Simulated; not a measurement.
# V2Cl4, PBE +U: a self-consistent calculation at fixed positions

Program: an electronic-structure code (development build), plane waves with its own PAW datasets. The cell is a known structure type with other elements put in, at an estimated volume. It was generated, and needn't be a real material.

## Input

Lengths are in Å, energies in eV and positions fractional. Keys for the starting density, mixing and convergence are left out.

```yaml
crystal:
  lattice:
    - [5.93738786, 0.0, 0.0]
    - [0.0, 5.93738786, 0.0]
    - [0.0, 0.0, 3.90295187]
  atoms:
    - { symbol: V, position: [0.0, 0.0, 0.0], spin: 3.0 }
    - { symbol: V, position: [0.5, 0.5, 0.5], spin: 3.0 }
    - { symbol: Cl, position: [0.304, 0.304, 0.0] }
    - { symbol: Cl, position: [0.696, 0.696, 0.0] }
    - { symbol: Cl, position: [0.804, 0.196, 0.5] }
    - { symbol: Cl, position: [0.196, 0.804, 0.5] }
kpoints:
  mp_grid: { grid: [3, 3, 5], shift: [0.0, 0.0, 0.5] }
magnetization:
  spin_polarized: true
scf:
  occupations: { method: fermi_dirac, width: 0.0267 }
hamiltonian:
  pseudopotentials: { kind: paw }
  xc: pbe
  hubbard:
    projectors: all-electron-ortho-atomic
    sites: [{ species: V, l: d, u_eff: 1.55 }]
basis:
  ecutwfc: 420
```

## Result

- Free energy: -10148.3473 eV per cell, -1691.3912 eV per atom (its zero depends on the PAW datasets)
- Energy extrapolated to zero smearing: -10148.3473 eV per cell
- Valence electrons: 54
- k-points at the start of the run: 9
- Spin: collinear
- Total spin moment of the cell: about 6.0 μB

Electrons near each atom are the smooth valence density's integral over a sphere (radii in Å: V 1.40, Cl 1.28). The spheres may overlap, only waves up to 11 Å⁻¹ are summed, and the values aren't ionic charges. The spin moments are the program's own, from other spheres that don't overlap.

| Atom | Electrons | Spin moment, μB |
|---|---|---|
| V 1 | 11.78 | 2.54 |
| V 2 | 11.78 | 2.54 |
| Cl 3 | 6.26 | -0.01 |
| Cl 4 | 6.26 | -0.01 |
| Cl 5 | 6.26 | -0.01 |
| Cl 6 | 6.26 | -0.01 |

Long-wave Fourier components of the smooth valence density, as the integral over the cell of the density times exp(-iG·r), in electrons:

| h k l | d, Å | Re | Im |
|---|---|---|---|
| 1 1 0 | 4.198 | 22.0 | 0.00 |
| 1 -1 0 | 4.198 | 22.0 | 0.00 |
| 0 1 1 | 3.261 | 12.3 | 0.00 |
| 0 1 -1 | 3.261 | 12.3 | 0.00 |
| 1 0 1 | 3.261 | 12.3 | 0.00 |
| 1 0 -1 | 3.261 | 12.3 | 0.00 |
| 0 2 0 | 2.969 | 5.89 | 0.00 |
| 2 0 0 | 2.969 | 5.89 | 0.00 |
| 1 1 1 | 2.858 | -11.6 | 0.00 |
| 1 1 -1 | 2.858 | -11.6 | 0.00 |
| 1 -1 1 | 2.858 | 11.6 | 0.00 |
| 1 -1 -1 | 2.858 | 11.6 | 0.00 |
| 1 2 0 | 2.655 | 6.85 | 0.00 |
| 1 -2 0 | 2.655 | -6.85 | 0.00 |

This state isn't known to be the ground state.
